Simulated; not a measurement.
# HfSi, a composed functional: a self-consistent calculation at fixed positions

Program: an electronic-structure code (development build), plane waves with its own PAW datasets. The cell is a known structure type with other elements put in, at an estimated volume, with no exact symmetry. It was generated, and needn't be a real material.

## Input

Lengths are in Å, energies in eV and positions fractional. Keys for the starting density, mixing and convergence are left out.

```yaml
crystal:
  lattice:
    - [-0.00201334, 2.55395531, 2.55554562]
    - [2.55411494, -0.0012102, 2.55474248]
    - [2.55457288, 2.55361011, -0.00166814]
  atoms:
    - { symbol: Hf, position: [0.994499, 0.991578, 0.970203] }
    - { symbol: Si, position: [0.518023, 0.502456, 0.546761] }
kpoints:
  mp_grid: { grid: [6, 6, 6], shift: [0.0, 0.0, 0.0] }
magnetization:
  spin_polarized: false
scf:
  occupations: { method: tetrahedron }
  lower_state_search: "off"
hamiltonian:
  pseudopotentials: { kind: paw }
  xc: { exchange: r2scan, correlation: pbe }
basis:
  ecutwfc: 500
```

## Result

- Free energy: -16370.0393 eV per cell, -8185.0197 eV per atom (its zero depends on the PAW datasets)
- Valence electrons: 30
- k-points at the start of the run: 112
- Spin: not polarised

Electrons near each atom are the smooth valence density's integral over a sphere (radii in Å: Hf 1.40, Si 1.40). The spheres may overlap, only waves up to 11 Å⁻¹ are summed, and the values aren't ionic charges.

| Atom | Electrons |
|---|---|
| Hf 1 | 24.37 |
| Si 2 | 4.15 |

Long-wave Fourier components of the smooth valence density, as its integral over the cell times exp(-iG·r), in electrons:

| h k l | d, Å | Re | Im |
|---|---|---|---|
| 1 0 0 | 2.952 | 16.1 | 0.73 |
| 0 0 1 | 2.951 | 15.8 | 3.57 |
| 0 1 0 | 2.950 | 16.1 | 0.93 |
| 1 1 1 | 2.949 | 15.6 | 5.19 |
| 1 1 0 | 2.556 | 16.1 | 1.25 |
| 0 1 1 | 2.555 | 15.6 | 3.44 |
| 1 0 1 | 2.554 | 15.6 | 3.09 |
| 1 0 -1 | 1.808 | 10.4 | -1.63 |
| 1 -1 0 | 1.807 | 10.5 | -0.18 |
| 0 1 -1 | 1.807 | 10.4 | -1.45 |
| 2 1 1 | 1.806 | 10.0 | 3.28 |
| 1 2 1 | 1.806 | 9.98 | 3.46 |
| 1 1 2 | 1.806 | 9.44 | 4.79 |
| 1 1 -1 | 1.542 | 8.50 | -0.82 |

This state isn't known to be the ground state.
